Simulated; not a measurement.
# Cd3Pd3Gd3, a composed functional: a self-consistent calculation at fixed positions

Program: an electronic-structure code (development build), plane waves with its own PAW datasets. The cell is a known structure type with other elements put in, at an estimated volume. It was generated, and needn't be a real material.

## Input

Lengths are in Å, energies in eV and positions fractional. Keys for the starting density, mixing and convergence are left out.

```yaml
crystal:
  lattice:
    - [3.766109, 6.523089, 0.0]
    - [-3.766109, 6.523089, 0.0]
    - [0.0, 0.0, 3.692397]
  atoms:
    - { symbol: Cd, position: [0.245, 0.755, 0.0] }
    - { symbol: Cd, position: [0.755, 0.0, 0.0] }
    - { symbol: Cd, position: [0.0, 0.245, 0.0] }
    - { symbol: Pd, position: [0.0, 0.0, 0.5] }
    - { symbol: Pd, position: [0.3333, 0.3334, 0.0] }
    - { symbol: Pd, position: [0.6667, 0.6666, 0.0] }
    - { symbol: Gd, position: [0.585, 0.415, 0.5] }
    - { symbol: Gd, position: [0.415, 0.0, 0.5] }
    - { symbol: Gd, position: [0.0, 0.585, 0.5] }
kpoints:
  mp_grid: { grid: [3, 3, 5], shift: [0.0, 0.0, 0.5] }
magnetization:
  spin_polarized: false
scf:
  occupations: { method: fermi_dirac, width: 0.0104 }
  lower_state_search: "off"
hamiltonian:
  pseudopotentials: { kind: paw }
  xc: { exchange: rpbe, correlation: none }
basis:
  ecutwfc: 420
```

## Result

- Free energy: -73030.3387 eV per cell, -8114.4821 eV per atom (its zero depends on the PAW datasets)
- Energy extrapolated to zero smearing: -73030.3375 eV per cell
- Valence electrons: 168
- k-points at the start of the run: 12
- Spin: not polarised

Electrons near each atom are the smooth valence density's integral over a sphere (radii in Å: Cd 1.40, Pd 1.40, Gd 1.40). The spheres may overlap, only waves up to 11 Å⁻¹ are summed, and the values aren't ionic charges.

| Atom | Electrons |
|---|---|
| Cd 1 | 19.01 |
| Cd 2 | 19.01 |
| Cd 3 | 19.01 |
| Pd 4 | 17.60 |
| Pd 5 | 17.46 |
| Pd 6 | 17.46 |
| Gd 7 | 15.95 |
| Gd 8 | 15.95 |
| Gd 9 | 15.95 |

Long-wave Fourier components of the smooth valence density, as its integral over the cell times exp(-iG·r), in electrons:

| h k l | d, Å | Re | Im |
|---|---|---|---|
| 0 1 0 | 6.523 | 7.98 | 0.00 |
| 1 1 0 | 6.523 | 8.00 | 0.00 |
| 1 0 0 | 6.523 | 8.00 | 0.00 |
| 1 2 0 | 3.766 | 11.0 | 6.18 |
| 1 -1 0 | 3.766 | 11.0 | 6.18 |
| 2 1 0 | 3.766 | 11.0 | -6.18 |
| 0 0 1 | 3.692 | 22.2 | 0.00 |
| 0 2 0 | 3.261 | 8.02 | 0.00 |
| 2 2 0 | 3.261 | 7.99 | 0.00 |
| 2 0 0 | 3.261 | 7.99 | 0.00 |
| 0 1 1 | 3.213 | -1.68 | 0.00 |
| 0 1 -1 | 3.213 | -1.68 | 0.00 |
| 1 0 1 | 3.213 | -1.67 | 0.00 |
| 1 0 -1 | 3.213 | -1.67 | 0.00 |

A later search on this cell and these settings reached a state 1.1 meV per atom lower, so the state above isn't the ground state.
